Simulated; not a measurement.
# TiS2, PBE0: a self-consistent calculation at fixed positions

Program: an electronic-structure code (development build), plane waves with its own PAW datasets. The cell is a known structure type with other elements put in, then strained and with its atoms displaced. It was generated, and needn't be a real material.

## Input

Lengths are in Å, energies in eV and positions fractional. Keys for the starting density, mixing and convergence are left out.

```yaml
crystal:
  lattice:
    - [-0.00291, 2.985115, 3.038145]
    - [3.047418, -0.01938, 3.054616]
    - [2.995937, 2.950105, 0.0321]
  atoms:
    - { symbol: Ti, position: [0.994363, 0.952923, 0.023573], spin: 1.0 }
    - { symbol: S, position: [0.290683, 0.251355, 0.240082] }
    - { symbol: S, position: [0.73741, 0.792969, 0.713483] }
kpoints:
  mp_grid: { grid: [3, 3, 3], shift: [0, 0, 0] }
magnetization:
  spin_polarized: true
scf:
  occupations: { method: fermi_dirac }
hamiltonian:
  pseudopotentials: { kind: paw }
  xc: pbe0
basis:
  ecutwfc: 420
```

## Result

The hybrid ran on the mesh above. Its free energy and density were then corrected to a 5×5×5 mesh, by adding the change that a PBE run showed between the two meshes.

- Free energy: -4307.3016 eV per cell, -1435.7672 eV per atom (its zero depends on the PAW datasets)
- Valence electrons: 24
- k-points at the start of the run: 14
- Spin: collinear, with every site's spin moment under 0.01 μB

Electrons near each atom are the smooth valence density's integral over a sphere (radii in Å: Ti 1.40, S 1.32). The spheres may overlap, only waves up to 11 Å⁻¹ are summed, and the values aren't ionic charges.

| Atom | Electrons |
|---|---|
| Ti 1 | 10.76 |
| S 2 | 5.41 |
| S 3 | 5.43 |

Long-wave Fourier components of the smooth valence density, as its integral over the cell times exp(-iG·r), in electrons:

| h k l | d, Å | Re | Im |
|---|---|---|---|
| 0 1 0 | 3.509 | 8.49 | 2.19 |
| 1 0 0 | 3.484 | 6.87 | 0.37 |
| 1 1 1 | 3.479 | 8.60 | 1.37 |
| 0 0 1 | 3.430 | 7.25 | -1.23 |
| 1 1 0 | 3.030 | 1.55 | 3.65 |
| 0 1 1 | 3.022 | 1.72 | 1.04 |
| 1 0 1 | 2.977 | 1.98 | -1.12 |
| 1 2 1 | 2.157 | 6.90 | 1.98 |
| 1 -1 0 | 2.140 | 7.08 | -1.24 |
| 2 1 1 | 2.129 | 7.05 | 0.79 |
| 1 0 -1 | 2.123 | 6.99 | 0.46 |
| 0 1 -1 | 2.118 | 6.60 | 1.67 |
| 1 1 2 | 2.102 | 7.04 | 0.30 |
| 0 2 1 | 1.837 | 3.62 | 1.82 |

This state isn't known to be the ground state. A hybrid can settle in a wrong state on a partly filled d or f shell, so these values are doubtful.
